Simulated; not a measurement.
# CeB6, PBE: a self-consistent calculation at fixed positions

Program: an electronic-structure code (development build), plane waves with its own PAW datasets. The cell matches entry 2104216 of the Crystallography Open Database, at 1.036 times its volume per atom.

## Input

Lengths are in Å, energies in eV and positions fractional. Keys for the starting density, mixing and convergence are left out.

```yaml
crystal:
  lattice:
    - [4.19766014, 0.0, 0.0]
    - [0.0, 4.19766014, 0.0]
    - [0.0, 0.0, 4.19766014]
  atoms:
    - { symbol: Ce, position: [0.5, 0.5, 0.5] }
    - { symbol: B, position: [0.0, 0.0, 0.3019] }
    - { symbol: B, position: [0.0, 0.0, 0.6981] }
    - { symbol: B, position: [0.3019, 0.0, 0.0] }
    - { symbol: B, position: [0.6981, 0.0, 0.0] }
    - { symbol: B, position: [0.0, 0.3019, 0.0] }
    - { symbol: B, position: [0.0, 0.6981, 0.0] }
kpoints:
  mp_grid: { grid: [4, 4, 4], shift: [0.0, 0.0, 0.0] }
magnetization:
  spin_polarized: true
scf:
  occupations: { method: fermi_dirac }
hamiltonian:
  pseudopotentials: { kind: paw }
  xc: pbe
basis:
  ecutwfc: 420
```

## Result

- Free energy: -7514.6497 eV per cell, -1073.5214 eV per atom (its zero depends on the PAW datasets)
- Energy extrapolated to zero smearing: -7514.5528 eV per cell
- Valence electrons: 30
- k-points at the start of the run: 10
- Spin: collinear
- Total spin moment of the cell: about 0.8 μB

Electrons near each atom are the smooth valence density's integral over a sphere (radii in Å: Ce 1.40, B 1.15). The spheres may overlap, only waves up to 11 Å⁻¹ are summed, and the values aren't ionic charges. The spin moments are the program's own, from other spheres that don't overlap.

| Atom | Electrons | Spin moment, μB |
|---|---|---|
| Ce 1 | 9.25 | 0.73 |
| B 2 | 3.47 | 0.00 |
| B 3 | 3.47 | 0.00 |
| B 4 | 3.47 | 0.00 |
| B 5 | 3.47 | 0.00 |
| B 6 | 3.47 | 0.00 |
| B 7 | 3.47 | 0.00 |

Long-wave Fourier components of the smooth valence density, as its integral over the cell times exp(-iG·r), in electrons:

| h k l | d, Å | Re | Im |
|---|---|---|---|
| 0 0 1 | 4.198 | -0.16 | 0.00 |
| 0 1 0 | 4.198 | -0.16 | 0.00 |
| 1 0 0 | 4.198 | -0.16 | 0.00 |
| 0 1 1 | 2.968 | 5.44 | 0.00 |
| 0 1 -1 | 2.968 | 5.44 | 0.00 |
| 1 0 1 | 2.968 | 5.44 | 0.00 |
| 1 0 -1 | 2.968 | 5.44 | 0.00 |
| 1 1 0 | 2.968 | 5.44 | 0.00 |
| 1 -1 0 | 2.968 | 5.44 | 0.00 |
| 1 1 1 | 2.424 | -4.87 | 0.00 |
| 1 1 -1 | 2.424 | -4.87 | 0.00 |
| 1 -1 1 | 2.424 | -4.87 | 0.00 |
| 1 -1 -1 | 2.424 | -4.87 | 0.00 |
| 0 0 2 | 2.099 | 3.47 | 0.00 |

This state isn't known to be the ground state. An open f shell has many self-consistent states, and a run often ends in a higher one.
